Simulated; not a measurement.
# Ca2O10CsTa3, r2SCAN: a self-consistent calculation at fixed positions

Program: an electronic-structure code (development build), plane waves with its own PAW datasets. The cell is disordered. It was generated, and needn't be a real material.

## Input

Lengths are in Å, energies in eV and positions fractional. Keys for the starting density, mixing and convergence are left out.

```yaml
crystal:
  lattice:
    - [5.838511, 0.164348, -1.623376]
    - [0.23207, 6.759219, -0.198062]
    - [-0.09128, 0.951091, 6.304881]
  atoms:
    - { symbol: Ca, position: [0.499606, 0.386775, 0.226871] }
    - { symbol: Ca, position: [0.815174, 0.593196, 0.591741] }
    - { symbol: O, position: [0.131936, 0.877614, 0.460272] }
    - { symbol: O, position: [0.104749, 0.349665, 0.027024] }
    - { symbol: O, position: [0.770391, 0.250334, 0.722021] }
    - { symbol: O, position: [0.944337, 0.932325, 0.612817] }
    - { symbol: O, position: [0.32556, 0.747016, 0.027283] }
    - { symbol: O, position: [0.242228, 0.843842, 0.237697] }
    - { symbol: O, position: [0.266186, 0.961719, 0.769607] }
    - { symbol: O, position: [0.488846, 0.245287, 0.738063] }
    - { symbol: O, position: [0.171084, 0.097724, 0.136739] }
    - { symbol: O, position: [0.042751, 0.775678, 0.863056] }
    - { symbol: Cs, position: [0.739695, 0.937168, 0.084327] }
    - { symbol: Ta, position: [0.505318, 0.987485, 0.516463] }
    - { symbol: Ta, position: [0.346778, 0.587237, 0.717533] }
    - { symbol: Ta, position: [0.05389, 0.236087, 0.457433] }
kpoints:
  mp_grid: { grid: [3, 3, 3], shift: [0.5, 0.5, 0.0] }
magnetization:
  spin_polarized: false
scf:
  occupations: { method: gaussian, width: 0.1242 }
  lower_state_search: "off"
hamiltonian:
  pseudopotentials: { kind: paw }
  xc: r2scan
basis:
  ecutwfc: 500
```

## Result

- Free energy: -44815.6614 eV per cell, -2800.9788 eV per atom (its zero depends on the PAW datasets)
- Energy extrapolated to zero smearing: -44815.6302 eV per cell
- Valence electrons: 128
- k-points at the start of the run: 14
- Spin: not polarised

Electrons near each atom are the smooth valence density's integral over a sphere (radii in Å: Ca 1.40, O 0.95, Cs 1.40, Ta 1.40). The spheres may overlap, only waves up to 11 Å⁻¹ are summed, and the values aren't ionic charges.

| Atom | Electrons |
|---|---|
| Ca 1 | 8.46 |
| Ca 2 | 8.60 |
| O 3 | 5.56 |
| O 4 | 5.42 |
| O 5 | 5.45 |
| O 6 | 5.53 |
| O 7 | 5.48 |
| O 8 | 5.48 |
| O 9 | 5.46 |
| O 10 | 5.47 |
| O 11 | 5.41 |
| O 12 | 5.44 |
| Cs 13 | 6.75 |
| Ta 14 | 10.80 |
| Ta 15 | 10.72 |
| Ta 16 | 10.69 |

Long-wave Fourier components of the smooth valence density, as its integral over the cell times exp(-iG·r), in electrons:

| h k l | d, Å | Re | Im |
|---|---|---|---|
| 0 1 0 | 6.680 | 15.5 | 1.76 |
| 0 0 1 | 6.068 | -14.5 | 13.2 |
| 1 0 0 | 5.797 | 2.01 | -20.6 |
| 1 0 -1 | 4.957 | 2.82 | -7.17 |
| 0 1 1 | 4.853 | -12.3 | -1.16 |
| 1 1 0 | 4.627 | 13.8 | -4.41 |
| 0 1 -1 | 4.200 | -0.06 | 7.91 |
| 1 -1 0 | 4.166 | -2.69 | -6.65 |
| 1 -1 -1 | 4.034 | -2.57 | 14.8 |
| 1 1 -1 | 3.929 | 13.8 | 3.53 |
| 1 0 1 | 3.698 | -7.38 | -8.89 |
| 1 1 1 | 3.471 | -3.80 | 9.53 |
| 0 2 0 | 3.340 | -3.54 | 12.0 |
| 0 2 1 | 3.122 | 3.96 | 4.44 |

This state isn't known to be the ground state.
